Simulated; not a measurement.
# RbF3V, a composed functional: a self-consistent calculation at fixed positions

Program: an electronic-structure code (development build), plane waves with its own PAW datasets. The cell is disordered. It was generated, and needn't be a real material.

## Input

Lengths are in Å, energies in eV and positions fractional. Keys for the starting density, mixing and convergence are left out.

```yaml
crystal:
  lattice:
    - [3.433878, -0.168524, -0.759185]
    - [1.037507, 4.635429, 0.596041]
    - [0.491796, -0.628853, 4.850304]
  atoms:
    - { symbol: Rb, position: [0.388115, 0.043051, 0.397281] }
    - { symbol: F, position: [0.835251, 0.403455, 0.57074] }
    - { symbol: F, position: [0.745549, 0.676521, 0.097985] }
    - { symbol: F, position: [0.125353, 0.570637, 0.294691] }
    - { symbol: V, position: [0.227897, 0.596396, 0.853497] }
kpoints:
  mp_grid: { grid: [5, 4, 4], shift: [0.5, 0.5, 0.5] }
magnetization:
  spin_polarized: false
scf:
  occupations: { method: fermi_dirac }
  lower_state_search: "off"
hamiltonian:
  pseudopotentials: { kind: paw }
  xc: { exchange: r2scan, correlation: pbesol }
basis:
  ecutwfc: 500
```

## Result

- Free energy: -8635.2398 eV per cell, -1727.0480 eV per atom (its zero depends on the PAW datasets)
- Energy extrapolated to zero smearing: -8635.1665 eV per cell
- Valence electrons: 43
- k-points at the start of the run: 40
- Spin: not polarised

Electrons near each atom are the smooth valence density's integral over a sphere (radii in Å: Rb 1.40, F 0.96, V 1.40). The spheres may overlap, only waves up to 11 Å⁻¹ are summed, and the values aren't ionic charges.

| Atom | Electrons |
|---|---|
| Rb 1 | 7.56 |
| F 2 | 6.73 |
| F 3 | 6.81 |
| F 4 | 6.84 |
| V 5 | 11.66 |

Long-wave Fourier components of the smooth valence density, as its integral over the cell times exp(-iG·r), in electrons:

| h k l | d, Å | Re | Im |
|---|---|---|---|
| 0 0 1 | 4.883 | -1.18 | -2.65 |
| 0 1 0 | 4.738 | -16.4 | 9.04 |
| 1 0 0 | 3.465 | 4.39 | -5.43 |
| 0 1 1 | 3.464 | -2.54 | 6.66 |
| 0 1 -1 | 3.341 | -6.42 | 14.6 |
| 1 1 0 | 3.006 | -6.27 | 2.77 |
| 1 0 -1 | 2.990 | -2.73 | -2.07 |
| 1 0 1 | 2.686 | 1.32 | -1.18 |
| 1 1 -1 | 2.651 | 1.84 | -2.36 |
| 1 -1 0 | 2.626 | -11.8 | 0.22 |
| 1 1 1 | 2.478 | 0.12 | 14.7 |
| 0 0 2 | 2.442 | -0.49 | 4.19 |
| 1 -1 -1 | 2.422 | 11.4 | 7.68 |
| 0 2 0 | 2.369 | 6.55 | -10.6 |

This state isn't known to be the ground state.
